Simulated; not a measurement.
# Mn2Cl4, LDA +U: a self-consistent calculation at fixed positions

Program: an electronic-structure code (development build), plane waves with its own PAW datasets. The cell is a known structure type with other elements put in, at an estimated volume. It was generated, and needn't be a real material.

## Input

Lengths are in Å, energies in eV and positions fractional. Keys for the starting density, mixing and convergence are left out.

```yaml
crystal:
  lattice:
    - [5.92101461, 0.0, 0.0]
    - [0.0, 5.92101461, 0.0]
    - [0.0, 0.0, 3.89218888]
  atoms:
    - { symbol: Mn, position: [0.0, 0.0, 0.0], spin: 5.0 }
    - { symbol: Mn, position: [0.5, 0.5, 0.5], spin: -5.0 }
    - { symbol: Cl, position: [0.304, 0.304, 0.0] }
    - { symbol: Cl, position: [0.696, 0.696, 0.0] }
    - { symbol: Cl, position: [0.804, 0.196, 0.5] }
    - { symbol: Cl, position: [0.196, 0.804, 0.5] }
kpoints:
  mp_grid: { grid: [3, 3, 5], shift: [0.5, 0.5, 0.0] }
magnetization:
  spin_polarized: true
scf:
  occupations: { method: fermi_dirac, width: 0.0242 }
hamiltonian:
  pseudopotentials: { kind: paw }
  xc: lda
  hubbard:
    projectors: all-electron-ortho-atomic
    sites: [{ species: Mn, l: d, u_eff: 4.81 }]
basis:
  ecutwfc: 420
```

## Result

- Free energy: -11862.0820 eV per cell, -1977.0137 eV per atom (its zero depends on the PAW datasets)
- Energy extrapolated to zero smearing: -11862.0820 eV per cell
- Valence electrons: 58
- k-points at the start of the run: 12
- Spin: collinear
- Total spin moment of the cell: about 0.0 μB

Electrons near each atom are the smooth valence density's integral over a sphere (radii in Å: Mn 1.40, Cl 1.28). The spheres may overlap, only waves up to 11 Å⁻¹ are summed, and the values aren't ionic charges. The spin moments are the program's own, from other spheres that don't overlap.

| Atom | Electrons | Spin moment, μB |
|---|---|---|
| Mn 1 | 13.82 | 4.47 |
| Mn 2 | 13.82 | -4.47 |
| Cl 3 | 6.23 | -0.02 |
| Cl 4 | 6.23 | -0.02 |
| Cl 5 | 6.23 | 0.02 |
| Cl 6 | 6.23 | 0.02 |

Long-wave Fourier components of the smooth valence density, as its integral over the cell times exp(-iG·r), in electrons:

| h k l | d, Å | Re | Im |
|---|---|---|---|
| 1 1 0 | 4.187 | 25.9 | 0.00 |
| 1 -1 0 | 4.187 | 25.9 | 0.00 |
| 0 1 1 | 3.252 | 16.2 | 0.00 |
| 0 1 -1 | 3.252 | 16.2 | 0.00 |
| 1 0 1 | 3.252 | 16.2 | 0.00 |
| 1 0 -1 | 3.252 | 16.2 | 0.00 |
| 0 2 0 | 2.961 | 9.77 | 0.00 |
| 2 0 0 | 2.961 | 9.77 | 0.00 |
| 1 1 1 | 2.851 | -11.6 | 0.00 |
| 1 1 -1 | 2.851 | -11.6 | 0.00 |
| 1 -1 1 | 2.851 | 11.6 | 0.00 |
| 1 -1 -1 | 2.851 | 11.6 | 0.00 |
| 1 2 0 | 2.648 | 6.79 | 0.00 |
| 1 -2 0 | 2.648 | -6.79 | 0.00 |

This state isn't known to be the ground state.
